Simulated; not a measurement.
# Ni4B4Ce2, PBE: a self-consistent calculation at fixed positions

Program: an electronic-structure code (development build), plane waves with its own PAW datasets. The cell is a known structure type with other elements put in, then strained and with its atoms displaced. It was generated, and needn't be a real material.

## Input

Lengths are in Å, energies in eV and positions fractional. Keys for the starting density, mixing and convergence are left out.

```yaml
crystal:
  lattice:
    - [-0.053664, 4.509473, 2.965427]
    - [0.179924, -4.494679, 2.942375]
    - [5.113913, -0.139956, -2.842252]
  atoms:
    - { symbol: Ni, position: [0.741753, 0.483231, 0.000529] }
    - { symbol: Ni, position: [0.005584, 0.75438, 0.505797] }
    - { symbol: Ni, position: [0.256513, 0.496909, 0.031633] }
    - { symbol: Ni, position: [0.009823, 0.244432, 0.505632] }
    - { symbol: B, position: [0.700499, 0.811539, 0.258832] }
    - { symbol: B, position: [0.060536, 0.458514, 0.256205] }
    - { symbol: B, position: [0.302514, 0.204716, 0.759767] }
    - { symbol: B, position: [0.934192, 0.540813, 0.74779] }
    - { symbol: Ce, position: [0.363095, 0.12241, 0.239957] }
    - { symbol: Ce, position: [0.624685, 0.878115, 0.775521] }
kpoints:
  mp_grid: { grid: [4, 4, 4], shift: [0.0, 0.5, 0.0] }
magnetization:
  spin_polarized: false
scf:
  occupations: { method: fermi_dirac }
  lower_state_search: "off"
hamiltonian:
  pseudopotentials: { kind: paw }
  xc: pbe
basis:
  ecutwfc: 420
```

## Result

- Free energy: -37136.8031 eV per cell, -3713.6803 eV per atom (its zero depends on the PAW datasets)
- Energy extrapolated to zero smearing: -37136.5587 eV per cell
- Valence electrons: 108
- k-points at the start of the run: 32
- Spin: not polarised

Electrons near each atom are the smooth valence density's integral over a sphere (radii in Å: Ni 1.38, B 1.15, Ce 1.40). The spheres may overlap, only waves up to 11 Å⁻¹ are summed, and the values aren't ionic charges.

| Atom | Electrons |
|---|---|
| Ni 1 | 18.19 |
| Ni 2 | 18.12 |
| Ni 3 | 18.21 |
| Ni 4 | 18.16 |
| B 5 | 2.76 |
| B 6 | 2.93 |
| B 7 | 2.85 |
| B 8 | 2.71 |
| Ce 9 | 9.34 |
| Ce 10 | 9.31 |

Long-wave Fourier components of the smooth valence density, as its integral over the cell times exp(-iG·r), in electrons:

| h k l | d, Å | Re | Im |
|---|---|---|---|
| 0 0 1 | 5.168 | 1.47 | -2.20 |
| 0 1 0 | 4.558 | -22.3 | -2.08 |
| 1 -1 0 | 4.497 | 1.80 | 0.03 |
| 1 0 0 | 4.479 | 22.3 | -1.85 |
| 1 0 -1 | 4.452 | -22.6 | 1.27 |
| 0 1 -1 | 4.336 | -23.2 | -4.60 |
| 1 -1 -1 | 3.483 | 3.13 | 0.63 |
| 1 -1 1 | 3.309 | -4.94 | -0.27 |
| 1 1 -1 | 2.952 | -1.58 | -0.10 |
| 0 1 1 | 2.912 | -30.8 | 1.06 |
| 1 0 1 | 2.838 | -35.5 | 2.50 |
| 1 0 -2 | 2.818 | 35.3 | 2.35 |
| 0 1 -2 | 2.741 | -26.8 | -7.07 |
| 1 -2 0 | 2.623 | -16.3 | 1.70 |

This state isn't known to be the ground state.
